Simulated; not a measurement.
# Li2BrP, PBE: a self-consistent calculation at fixed positions

Program: an electronic-structure code (development build), plane waves with its own PAW datasets. The cell is a known structure type with other elements put in, then strained and with its atoms displaced. It was generated, and needn't be a real material.

## Input

Lengths are in Å, energies in eV and positions fractional. Keys for the starting density, mixing and convergence are left out.

```yaml
crystal:
  lattice:
    - [1.992502, 3.279152, 0.070677]
    - [-1.856687, 3.20074, 0.033195]
    - [0.017128, -2.060127, 6.263849]
  atoms:
    - { symbol: Li, position: [0.283002, 0.152583, 0.716586] }
    - { symbol: Li, position: [0.744399, 0.745031, 0.275501] }
    - { symbol: Br, position: [0.975954, 0.984091, 0.935716] }
    - { symbol: P, position: [0.485024, 0.50721, 0.498392] }
kpoints:
  mp_grid: { grid: [5, 6, 3], shift: [0.5, 0.5, 0.0] }
magnetization:
  spin_polarized: false
scf:
  occupations: { method: fermi_dirac }
  lower_state_search: "off"
hamiltonian:
  pseudopotentials: { kind: paw }
  xc: pbe
basis:
  ecutwfc: 420
```

## Result

- Free energy: -3949.8904 eV per cell, -987.4726 eV per atom (its zero depends on the PAW datasets)
- Energy extrapolated to zero smearing: -3949.8287 eV per cell
- Valence electrons: 18
- k-points at the start of the run: 45
- Spin: not polarised

Electrons near each atom are the smooth valence density's integral over a sphere (radii in Å: Li 1.40, Br 1.40, P 1.39). The spheres may overlap, only waves up to 11 Å⁻¹ are summed, and the values aren't ionic charges.

| Atom | Electrons |
|---|---|
| Li 1 | 2.97 |
| Li 2 | 2.59 |
| Br 3 | 6.08 |
| P 4 | 4.11 |

Long-wave Fourier components of the smooth valence density, as its integral over the cell times exp(-iG·r), in electrons:

| h k l | d, Å | Re | Im |
|---|---|---|---|
| 0 0 1 | 6.295 | 0.38 | 2.24 |
| 1 0 0 | 3.334 | 0.75 | 0.30 |
| 0 1 0 | 3.202 | 2.28 | 0.73 |
| 1 1 -1 | 3.174 | 1.23 | -0.49 |
| 0 0 2 | 3.148 | 0.57 | 2.18 |
| 1 0 -1 | 3.140 | 1.37 | -0.22 |
| 1 1 0 | 3.092 | 1.23 | -0.04 |
| 0 1 -1 | 3.072 | 1.18 | -2.14 |
| 1 0 1 | 2.785 | 7.03 | 1.21 |
| 0 1 1 | 2.676 | 5.99 | 2.06 |
| 1 1 -2 | 2.631 | 6.25 | -0.46 |
| 1 1 1 | 2.497 | 1.64 | 1.37 |
| 1 0 -2 | 2.474 | 2.11 | -1.39 |
| 0 1 -2 | 2.463 | 0.64 | -1.00 |

This state isn't known to be the ground state.
